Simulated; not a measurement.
# Ni5Dy, PBE: a self-consistent calculation at fixed positions

Program: an electronic-structure code (development build), plane waves with its own PAW datasets. The cell is disordered. It was generated, and needn't be a real material.

## Input

Lengths are in Å, energies in eV and positions fractional. Keys for the starting density, mixing and convergence are left out.

```yaml
crystal:
  lattice:
    - [4.522316, -0.714725, 0.384024]
    - [-0.370225, 4.454254, -0.076562]
    - [-0.120753, 0.757628, 4.481048]
  atoms:
    - { symbol: Ni, position: [0.305497, 0.134525, 0.383404] }
    - { symbol: Ni, position: [0.978962, 0.647067, 0.513467] }
    - { symbol: Ni, position: [0.005709, 0.765455, 0.994811] }
    - { symbol: Ni, position: [0.589556, 0.801622, 0.272857] }
    - { symbol: Ni, position: [0.752233, 0.073065, 0.695605] }
    - { symbol: Dy, position: [0.421941, 0.471163, 0.828649] }
kpoints:
  mp_grid: { grid: [4, 4, 4], shift: [0.0, 0.0, 0.0] }
magnetization:
  spin_polarized: false
scf:
  occupations: { method: methfessel_paxton, width: 0.0724 }
  lower_state_search: "off"
hamiltonian:
  pseudopotentials: { kind: paw }
  xc: pbe
basis:
  ecutwfc: 420
```

## Result

- Free energy: -39798.2720 eV per cell, -6633.0453 eV per atom (its zero depends on the PAW datasets)
- Energy extrapolated to zero smearing: -39798.2726 eV per cell
- Valence electrons: 110
- k-points at the start of the run: 36
- Spin: not polarised

Electrons near each atom are the smooth valence density's integral over a sphere (radii in Å: Ni 1.38, Dy 1.40). The spheres may overlap, only waves up to 11 Å⁻¹ are summed, and the values aren't ionic charges.

| Atom | Electrons |
|---|---|
| Ni 1 | 17.59 |
| Ni 2 | 17.84 |
| Ni 3 | 17.72 |
| Ni 4 | 17.74 |
| Ni 5 | 17.62 |
| Dy 6 | 18.13 |

Long-wave Fourier components of the smooth valence density, as its integral over the cell times exp(-iG·r), in electrons:

| h k l | d, Å | Re | Im |
|---|---|---|---|
| 0 0 1 | 4.483 | -11.7 | 4.50 |
| 1 0 0 | 4.452 | -1.10 | 3.44 |
| 0 1 0 | 4.284 | 6.06 | 21.3 |
| 1 -1 0 | 3.553 | 11.2 | -8.48 |
| 0 1 1 | 3.386 | 4.53 | -1.46 |
| 1 0 1 | 3.274 | -9.50 | 5.22 |
| 1 0 -1 | 3.055 | 9.03 | -7.63 |
| 1 -1 -1 | 2.900 | 17.9 | 5.86 |
| 0 1 -1 | 2.872 | -19.5 | 19.3 |
| 1 1 0 | 2.766 | -14.4 | 28.1 |
| 1 -1 1 | 2.682 | 1.34 | -0.28 |
| 1 1 1 | 2.528 | -5.96 | 36.9 |
| 0 0 2 | 2.242 | -1.38 | 14.4 |
| 2 0 0 | 2.226 | 12.5 | 7.71 |

This state isn't known to be the ground state.
